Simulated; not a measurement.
# Ni4H4Sn4Ce4, PBE: a self-consistent calculation at fixed positions

Program: an electronic-structure code (development build), plane waves with its own PAW datasets. The cell is strained, with displaced atoms. It was generated, and needn't be a real material.

## Input

Lengths are in Å, energies in eV and positions fractional. Keys for the starting density, mixing and convergence are left out.

```yaml
crystal:
  lattice:
    - [7.279682, 0.045444, -0.009206]
    - [0.053028, 8.621628, -0.028601]
    - [-0.005594, -0.014893, 4.454847]
  atoms:
    - { symbol: Ni, position: [0.77402, 0.932862, 0.232987] }
    - { symbol: Ni, position: [0.230772, 0.090138, 0.762578] }
    - { symbol: Ni, position: [0.703479, 0.410789, 0.730427] }
    - { symbol: Ni, position: [0.275503, 0.606533, 0.216883] }
    - { symbol: H, position: [0.452288, 0.063436, 0.724445] }
    - { symbol: H, position: [0.577996, 0.90576, 0.251303] }
    - { symbol: H, position: [0.0595, 0.581882, 0.276836] }
    - { symbol: H, position: [0.912383, 0.422795, 0.759032] }
    - { symbol: Sn, position: [0.649004, 0.573082, 0.300217] }
    - { symbol: Sn, position: [0.314464, 0.443279, 0.775413] }
    - { symbol: Sn, position: [0.838183, 0.06534, 0.765194] }
    - { symbol: Sn, position: [0.180668, 0.945297, 0.254478] }
    - { symbol: Ce, position: [0.024504, 0.314384, 0.232593] }
    - { symbol: Ce, position: [0.002008, 0.697373, 0.707033] }
    - { symbol: Ce, position: [0.481572, 0.813279, 0.709531] }
    - { symbol: Ce, position: [0.483789, 0.207945, 0.219952] }
kpoints:
  mp_grid: { grid: [3, 2, 4], shift: [0.0, 0.5, 0.5] }
magnetization:
  spin_polarized: false
scf:
  occupations: { method: fermi_dirac }
  lower_state_search: "off"
hamiltonian:
  pseudopotentials: { kind: paw }
  xc: pbe
basis:
  ecutwfc: 420
```

## Result

- Free energy: -73828.8872 eV per cell, -4614.3054 eV per atom (its zero depends on the PAW datasets)
- Energy extrapolated to zero smearing: -73828.4060 eV per cell
- Valence electrons: 180
- k-points at the start of the run: 12
- Spin: not polarised

Electrons near each atom are the smooth valence density's integral over a sphere (radii in Å: Ni 1.38, H 0.66, Sn 1.40, Ce 1.40). The spheres may overlap, only waves up to 11 Å⁻¹ are summed, and the values aren't ionic charges.

| Atom | Electrons |
|---|---|
| Ni 1 | 17.82 |
| Ni 2 | 17.75 |
| Ni 3 | 17.72 |
| Ni 4 | 17.77 |
| H 5 | 0.70 |
| H 6 | 0.74 |
| H 7 | 0.71 |
| H 8 | 0.70 |
| Sn 9 | 12.36 |
| Sn 10 | 12.43 |
| Sn 11 | 12.35 |
| Sn 12 | 12.40 |
| Ce 13 | 9.33 |
| Ce 14 | 9.33 |
| Ce 15 | 9.38 |
| Ce 16 | 9.34 |

Long-wave Fourier components of the smooth valence density, as its integral over the cell times exp(-iG·r), in electrons:

| h k l | d, Å | Re | Im |
|---|---|---|---|
| 0 1 0 | 8.621 | 1.75 | -0.23 |
| 1 0 0 | 7.279 | -3.58 | -6.23 |
| 1 1 0 | 5.596 | 17.6 | 0.38 |
| 1 -1 0 | 5.528 | 14.4 | 1.90 |
| 0 0 1 | 4.455 | 1.43 | 0.28 |
| 0 2 0 | 4.311 | 36.6 | -3.61 |
| 0 1 -1 | 3.968 | -20.3 | -2.90 |
| 0 1 1 | 3.947 | 27.3 | -6.47 |
| 1 0 -1 | 3.804 | 2.24 | -7.38 |
| 1 0 1 | 3.796 | 0.58 | -7.03 |
| 1 2 0 | 3.729 | -27.8 | 3.59 |
| 1 -2 0 | 3.689 | 29.0 | 6.47 |
| 2 0 0 | 3.640 | -49.1 | -3.04 |
| 1 1 -1 | 3.496 | -17.9 | 9.07 |

This state isn't known to be the ground state.
